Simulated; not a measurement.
# Cd2, a composed functional: a self-consistent calculation at fixed positions

Program: an electronic-structure code (development build), plane waves with its own PAW datasets. The cell is a known structure type with other elements put in, then strained and with its atoms displaced. It was generated, and needn't be a real material.

## Input

Lengths are in Å, energies in eV and positions fractional. Keys for the starting density, mixing and convergence are left out.

```yaml
crystal:
  lattice:
    - [1.467326, 2.512149, 0.054398]
    - [-1.462598, 2.509419, 0.004072]
    - [0.094909, 0.063662, 5.544522]
  atoms:
    - { symbol: Cd, position: [0.434021, 0.291523, 0.259465] }
    - { symbol: Cd, position: [0.768743, 0.559233, 0.840408] }
kpoints:
  mp_grid: { grid: [5, 5, 2], shift: [0, 0, 0] }
magnetization:
  spin_polarized: false
scf:
  occupations: { method: fermi_dirac }
hamiltonian:
  pseudopotentials: { kind: paw }
  xc:
    exchange: pbe
    correlation: pbe
    exx: { coeff: 0.283, omega: 0.181 }
basis:
  ecutwfc: 420
```

## Result

The hybrid ran on the mesh above. Its free energy and density were then corrected to a 7×7×3 mesh, by adding the change that a PBE run showed between the two meshes.

- Free energy: -16516.8391 eV per cell, -8258.4196 eV per atom (its zero depends on the PAW datasets)
- Valence electrons: 40
- k-points at the start of the run: 26
- Spin: not polarised

Electrons near each atom are the smooth valence density's integral over a sphere (radii in Å: Cd 1.40). The spheres may overlap, only waves up to 11 Å⁻¹ are summed, and the values aren't ionic charges.

| Atom | Electrons |
|---|---|
| Cd 1 | 18.87 |
| Cd 2 | 18.87 |

Long-wave Fourier components of the smooth valence density, as its integral over the cell times exp(-iG·r), in electrons:

| h k l | d, Å | Re | Im |
|---|---|---|---|
| 0 0 1 | 5.541 | 8.39 | -2.72 |
| 0 0 2 | 2.771 | -18.0 | 13.0 |
| 1 0 0 | 2.531 | -9.42 | 6.96 |
| 0 1 0 | 2.528 | -14.0 | -7.09 |
| 1 1 0 | 2.510 | -7.28 | 1.24 |
| 1 0 1 | 2.339 | -12.3 | 17.2 |
| 0 1 -1 | 2.316 | 8.48 | 8.42 |
| 1 1 1 | 2.307 | 16.0 | -8.38 |
| 0 1 1 | 2.285 | -18.8 | -2.94 |
| 1 0 -1 | 2.267 | 14.4 | -4.81 |
| 1 1 -1 | 2.267 | -21.0 | -3.07 |
| 1 0 2 | 1.908 | 0.05 | -0.17 |
| 0 1 -2 | 1.885 | 7.40 | 14.4 |
| 1 1 2 | 1.882 | 8.84 | -9.03 |

This state isn't known to be the ground state.
